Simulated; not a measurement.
# O2, r2SCAN: a self-consistent calculation at fixed positions

Program: an electronic-structure code (development build), plane waves with its own PAW datasets. The system is an isolated atom, molecule or cluster in a periodic box.

## Input

Lengths are in Å, energies in eV and positions fractional. Keys for the starting density, mixing and convergence are left out.

```yaml
crystal:
  lattice:
    - [11.079716, 0.0, 0.0]
    - [0.0, 12.332013, 0.0]
    - [0.0, 0.0, 10.673218]
  atoms:
    - { symbol: O, position: [0.279825, 0.005923, 0.830034] }
    - { symbol: O, position: [0.41272, 0.090942, 0.859312] }
kpoints:
  mp_grid: { grid: [1, 1, 1], shift: [0.0, 0.0, 0.0] }
magnetization:
  spin_polarized: false
scf:
  occupations: { method: fermi_dirac }
  lower_state_search: "off"
hamiltonian:
  pseudopotentials: { kind: paw }
  xc: r2scan
basis:
  ecutwfc: 500
```

## Result

- Free energy: -1125.9544 eV per cell, -562.9772 eV per atom (its zero depends on the PAW datasets)
- Energy extrapolated to zero smearing: -1125.8157 eV per cell
- Valence electrons: 12
- k-points at the start of the run: 1
- Spin: not polarised

Electrons near each atom are the smooth valence density's integral over a sphere (radii in Å: O 0.95). The spheres may overlap, only waves up to 11 Å⁻¹ are summed, and the values aren't ionic charges.

| Atom | Electrons |
|---|---|
| O 1 | 5.06 |
| O 2 | 5.06 |

Long-wave Fourier components of the smooth valence density, as its integral over the cell times exp(-iG·r), in electrons:

| h k l | d, Å | Re | Im |
|---|---|---|---|
| 0 1 0 | 12.332 | 10.8 | -3.39 |
| 1 0 0 | 11.080 | -6.07 | -8.79 |
| 0 0 1 | 10.673 | 6.49 | 9.59 |
| 1 1 0 | 8.242 | -7.01 | -5.45 |
| 1 -1 0 | 8.242 | -3.33 | -10.8 |
| 0 1 1 | 8.070 | 8.34 | 6.63 |
| 0 1 -1 | 8.070 | 3.20 | -10.7 |
| 1 0 1 | 7.687 | 3.59 | -9.22 |
| 1 0 -1 | 7.687 | -10.7 | 0.11 |
| 1 1 1 | 6.523 | 0.53 | -7.93 |
| 1 1 -1 | 6.523 | -8.75 | 2.84 |
| 1 -1 1 | 6.523 | 6.70 | -8.37 |
| 1 -1 -1 | 6.523 | -10.5 | -3.20 |
| 0 2 0 | 6.166 | 7.75 | -5.40 |

This state isn't known to be the ground state.
